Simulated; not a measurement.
# N2MoZnLi2, PBE: a self-consistent calculation at fixed positions

Program: an electronic-structure code (development build), plane waves with its own PAW datasets. The cell is a crystal's, with a point defect. It was generated, and needn't be a real material.

## Input

Lengths are in Å, energies in eV and positions fractional. Keys for the starting density, mixing and convergence are left out.

```yaml
crystal:
  lattice:
    - [-2.456028, 5.051758, 2.512787]
    - [2.45725, 0.003459, 2.507092]
    - [2.427453, 2.494963, 0.033256]
  atoms:
    - { symbol: "N", position: [0.022924, 0.999337, 0.954564] }
    - { symbol: "N", position: [0.474642, 0.521539, 0.004195] }
    - { symbol: Mo, position: [0.369956, 0.128281, 0.716295] }
    - { symbol: Zn, position: [0.861423, 0.642702, 0.748163] }
    - { symbol: Li, position: [0.141012, 0.455294, 0.233553] }
    - { symbol: Li, position: [0.603179, 0.843258, 0.358076] }
kpoints:
  mp_grid: { grid: [3, 6, 6], shift: [0.5, 0.5, 0.0] }
magnetization:
  spin_polarized: false
scf:
  occupations: { method: fermi_dirac }
  lower_state_search: "off"
hamiltonian:
  pseudopotentials: { kind: paw }
  xc: pbe
basis:
  ecutwfc: 420
```

## Result

- Free energy: -9450.9179 eV per cell, -1575.1530 eV per atom (its zero depends on the PAW datasets)
- Energy extrapolated to zero smearing: -9450.8706 eV per cell
- Valence electrons: 42
- k-points at the start of the run: 54
- Spin: not polarised

Electrons near each atom are the smooth valence density's integral over a sphere (radii in Å: N 1.02, Mo 1.40, Zn 1.40, Li 1.40). The spheres may overlap, only waves up to 11 Å⁻¹ are summed, and the values aren't ionic charges.

| Atom | Electrons |
|---|---|
| N 1 | 4.86 |
| N 2 | 4.99 |
| Mo 3 | 13.24 |
| Zn 4 | 11.39 |
| Li 5 | 4.32 |
| Li 6 | 4.18 |

Long-wave Fourier components of the smooth valence density, as its integral over the cell times exp(-iG·r), in electrons:

| h k l | d, Å | Re | Im |
|---|---|---|---|
| 1 0 0 | 5.755 | -1.51 | -2.19 |
| 0 1 0 | 3.003 | -0.62 | 2.56 |
| 1 0 1 | 2.991 | 0.69 | 0.47 |
| 0 1 1 | 2.962 | -2.45 | 2.50 |
| 1 1 1 | 2.878 | 9.65 | -11.6 |
| 2 0 0 | 2.877 | 4.59 | 12.0 |
| 1 -1 0 | 2.874 | 7.78 | -11.4 |
| 0 0 1 | 2.828 | 3.74 | 12.8 |
| 2 0 1 | 2.509 | -11.2 | -1.44 |
| 1 1 0 | 2.491 | -11.1 | 0.17 |
| 1 -1 -1 | 2.442 | -11.1 | -2.18 |
| 2 1 1 | 2.308 | 0.85 | -2.88 |
| 2 -1 0 | 2.284 | 1.86 | -1.53 |
| 1 0 -1 | 2.243 | 3.52 | -2.39 |

This state isn't known to be the ground state.
